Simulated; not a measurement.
# Co12Ge11SiLi2, r2SCAN +U: a self-consistent calculation at fixed positions

Program: an electronic-structure code (development build), plane waves with its own PAW datasets. The cell is a crystal's, with a point defect. It was generated, and needn't be a real material.

## Input

Lengths are in Å, energies in eV and positions fractional. Keys for the starting density, mixing and convergence are left out.

```yaml
crystal:
  lattice:
    - [7.506819, 4.335438, -0.001115]
    - [-2.500962, 4.333168, 0.00253]
    - [-0.002791, 0.002862, 7.65216]
  atoms:
    - { symbol: Co, position: [0.249938, 0.761984, 0.249451] }
    - { symbol: Co, position: [0.74961, 0.287511, 0.262945] }
    - { symbol: Co, position: [0.249604, 0.261653, 0.219255] }
    - { symbol: Co, position: [0.744652, 0.747045, 0.258573] }
    - { symbol: Co, position: [0.012397, 0.508704, 0.23603] }
    - { symbol: Co, position: [0.510588, 0.003181, 0.254181] }
    - { symbol: Co, position: [0.996922, 0.519739, 0.746888] }
    - { symbol: Co, position: [0.503903, 0.014735, 0.743566] }
    - { symbol: Co, position: [0.254021, 0.253223, 0.74462] }
    - { symbol: Co, position: [0.763374, 0.747808, 0.756847] }
    - { symbol: Co, position: [0.250315, 0.720849, 0.743652] }
    - { symbol: Co, position: [0.744643, 0.270081, 0.744148] }
    - { symbol: Ge, position: [0.994436, 0.00674, 0.329574] }
    - { symbol: Ge, position: [0.494728, 0.481794, 0.347708] }
    - { symbol: Ge, position: [0.993068, 0.020201, 0.684803] }
    - { symbol: Ge, position: [0.495667, 0.474831, 0.645406] }
    - { symbol: Si, position: [0.169983, 0.496408, 0.502044] }
    - { symbol: Ge, position: [0.676757, 0.994839, 0.517607] }
    - { symbol: Ge, position: [0.332739, 0.999079, 0.496597] }
    - { symbol: Ge, position: [0.833171, 0.506953, 0.500811] }
    - { symbol: Li, position: [0.007668, 0.014705, 0.003835] }
    - { symbol: Li, position: [0.480902, 0.496123, 0.005583] }
    - { symbol: Ge, position: [0.155744, 0.502563, 0.02295] }
    - { symbol: Ge, position: [0.668066, 0.023337, 0.986274] }
    - { symbol: Ge, position: [0.347461, 0.993803, 0.995967] }
    - { symbol: Ge, position: [0.829683, 0.497332, 0.989891] }
kpoints:
  mp_grid: { grid: [2, 4, 3], shift: [0.5, 0.5, 0.5] }
magnetization:
  spin_polarized: false
scf:
  occupations: { method: fermi_dirac }
  lower_state_search: "off"
hamiltonian:
  pseudopotentials: { kind: paw }
  xc: r2scan
  hubbard:
    projectors: all-electron-ortho-atomic
    sites: [{ species: Co, l: d, u_eff: 6.69 }]
basis:
  ecutwfc: 500
```

## Result

- Free energy: -109901.7433 eV per cell, -4226.9901 eV per atom (its zero depends on the PAW datasets)
- Energy extrapolated to zero smearing: -109901.5993 eV per cell
- Valence electrons: 368
- k-points at the start of the run: 12
- Spin: not polarised

Electrons near each atom are the smooth valence density's integral over a sphere (radii in Å: Co 1.39, Ge 1.40, Si 1.40, Li 1.40). The spheres may overlap, only waves up to 11 Å⁻¹ are summed, and the values aren't ionic charges.

| Atom | Electrons |
|---|---|
| Co 1 | 17.29 |
| Co 2 | 17.29 |
| Co 3 | 17.44 |
| Co 4 | 17.19 |
| Co 5 | 17.54 |
| Co 6 | 17.16 |
| Co 7 | 17.34 |
| Co 8 | 17.33 |
| Co 9 | 17.25 |
| Co 10 | 17.42 |
| Co 11 | 17.18 |
| Co 12 | 17.50 |
| Ge 13 | 13.00 |
| Ge 14 | 13.24 |
| Ge 15 | 13.10 |
| Ge 16 | 13.22 |
| Si 17 | 3.54 |
| Ge 18 | 13.37 |
| Ge 19 | 13.26 |
| Ge 20 | 13.43 |
| Li 21 | 2.83 |
| Li 22 | 2.74 |
| Ge 23 | 13.79 |
| Ge 24 | 13.23 |
| Ge 25 | 13.24 |
| Ge 26 | 13.31 |

Eigenvalues of the Hubbard occupation matrices (for one spin):

- Co 1 3d: 0.66 0.75 0.81 0.93 0.93
- Co 2 3d: 0.69 0.72 0.82 0.92 0.94
- Co 3 3d: 0.62 0.78 0.83 0.92 0.93
- Co 4 3d: 0.64 0.72 0.83 0.93 0.94
- Co 5 3d: 0.68 0.75 0.83 0.92 0.93
- Co 6 3d: 0.65 0.74 0.82 0.93 0.94
- Co 7 3d: 0.66 0.74 0.82 0.91 0.94
- Co 8 3d: 0.67 0.76 0.81 0.92 0.94
- Co 9 3d: 0.69 0.69 0.83 0.93 0.94
- Co 10 3d: 0.64 0.76 0.82 0.93 0.94
- Co 11 3d: 0.54 0.78 0.84 0.94 0.95
- Co 12 3d: 0.69 0.75 0.81 0.91 0.93

Long-wave Fourier components of the smooth valence density, as its integral over the cell times exp(-iG·r), in electrons:

| h k l | d, Å | Re | Im |
|---|---|---|---|
| 1 0 0 | 8.669 | -4.74 | 10.4 |
| 0 0 1 | 7.652 | -12.0 | 2.06 |
| 1 0 -1 | 5.738 | 14.9 | -11.8 |
| 1 0 1 | 5.736 | 4.60 | -11.7 |
| 0 1 0 | 5.003 | 0.45 | -4.63 |
| 2 0 0 | 4.334 | -48.5 | 9.02 |
| 1 1 0 | 4.334 | -49.3 | 0.86 |
| 1 -1 0 | 4.333 | -50.7 | -14.1 |
| 0 1 1 | 4.189 | -5.26 | 1.53 |
| 0 1 -1 | 4.186 | -9.76 | -3.38 |
| 0 0 2 | 3.826 | -107 | -7.73 |
| 1 1 1 | 3.772 | -32.3 | 6.03 |
| 1 -1 -1 | 3.772 | -24.4 | 8.37 |
| 2 0 -1 | 3.772 | -11.2 | -8.98 |

A later search on this cell and these settings reached a state 47 meV per atom lower, so the state above isn't the ground state.
